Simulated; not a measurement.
# Sb2Cd2Cl2S4, r2SCAN: a self-consistent calculation at fixed positions

Program: an electronic-structure code (development build), plane waves with its own PAW datasets. The cell is a known structure type with other elements put in, at an estimated volume. It was generated, and needn't be a real material.

## Input

Lengths are in Å, energies in eV and positions fractional. Keys for the starting density, mixing and convergence are left out.

```yaml
crystal:
  lattice:
    - [0.0, 3.916106, 0.0]
    - [6.44449, -1.958053, 0.0]
    - [0.186441, 0.0, -9.622594]
  atoms:
    - { symbol: Sb, position: [0.28673, 0.57346, 0.31185] }
    - { symbol: Sb, position: [0.71327, 0.42654, 0.68815] }
    - { symbol: Cd, position: [0.0, 0.0, 0.0] }
    - { symbol: Cd, position: [0.0, 0.0, 0.5] }
    - { symbol: Cl, position: [0.36487, 0.72974, 0.92411] }
    - { symbol: Cl, position: [0.63513, 0.27026, 0.07589] }
    - { symbol: S, position: [0.35424, 0.70848, 0.54971] }
    - { symbol: S, position: [0.64576, 0.29152, 0.45029] }
    - { symbol: S, position: [0.91539, 0.83078, 0.25877] }
    - { symbol: S, position: [0.08461, 0.16922, 0.74123] }
kpoints:
  mp_grid: { grid: [5, 3, 2], shift: [0.0, 0.5, 0.0] }
magnetization:
  spin_polarized: false
scf:
  occupations: { method: fermi_dirac }
  lower_state_search: "off"
hamiltonian:
  pseudopotentials: { kind: paw }
  xc: r2scan
basis:
  ecutwfc: 500
```

## Result

- Free energy: -35332.1449 eV per cell, -3533.2145 eV per atom (its zero depends on the PAW datasets)
- Energy extrapolated to zero smearing: -35332.1449 eV per cell
- Valence electrons: 108
- k-points at the start of the run: 16
- Spin: not polarised

Electrons near each atom are the smooth valence density's integral over a sphere (radii in Å: Sb 1.40, Cd 1.40, Cl 1.28, S 1.32). The spheres may overlap, only waves up to 11 Å⁻¹ are summed, and the values aren't ionic charges.

| Atom | Electrons |
|---|---|
| Sb 1 | 12.91 |
| Sb 2 | 12.91 |
| Cd 3 | 18.50 |
| Cd 4 | 18.66 |
| Cl 5 | 6.18 |
| Cl 6 | 6.18 |
| S 7 | 5.35 |
| S 8 | 5.35 |
| S 9 | 5.34 |
| S 10 | 5.34 |

Long-wave Fourier components of the smooth valence density, as its integral over the cell times exp(-iG·r), in electrons:

| h k l | d, Å | Re | Im |
|---|---|---|---|
| 0 0 1 | 9.623 | -10.0 | 0.00 |
| 0 1 0 | 6.443 | 13.6 | 0.00 |
| 0 1 1 | 5.402 | 19.1 | 0.00 |
| 0 1 -1 | 5.307 | -1.16 | 0.00 |
| 0 0 2 | 4.811 | 21.6 | 0.00 |
| 0 1 2 | 3.891 | 27.7 | 0.00 |
| 0 1 -2 | 3.820 | 48.8 | 0.00 |
| 1 0 0 | 3.747 | 21.5 | 0.00 |
| 1 -1 0 | 3.747 | 21.5 | 0.00 |
| 1 0 1 | 3.498 | -9.70 | 0.00 |
| 1 -1 -1 | 3.498 | -9.70 | 0.00 |
| 1 0 -1 | 3.485 | 9.96 | 0.00 |
| 1 -1 1 | 3.485 | 9.96 | 0.00 |
| 0 2 0 | 3.222 | 23.6 | 0.00 |

This state isn't known to be the ground state.
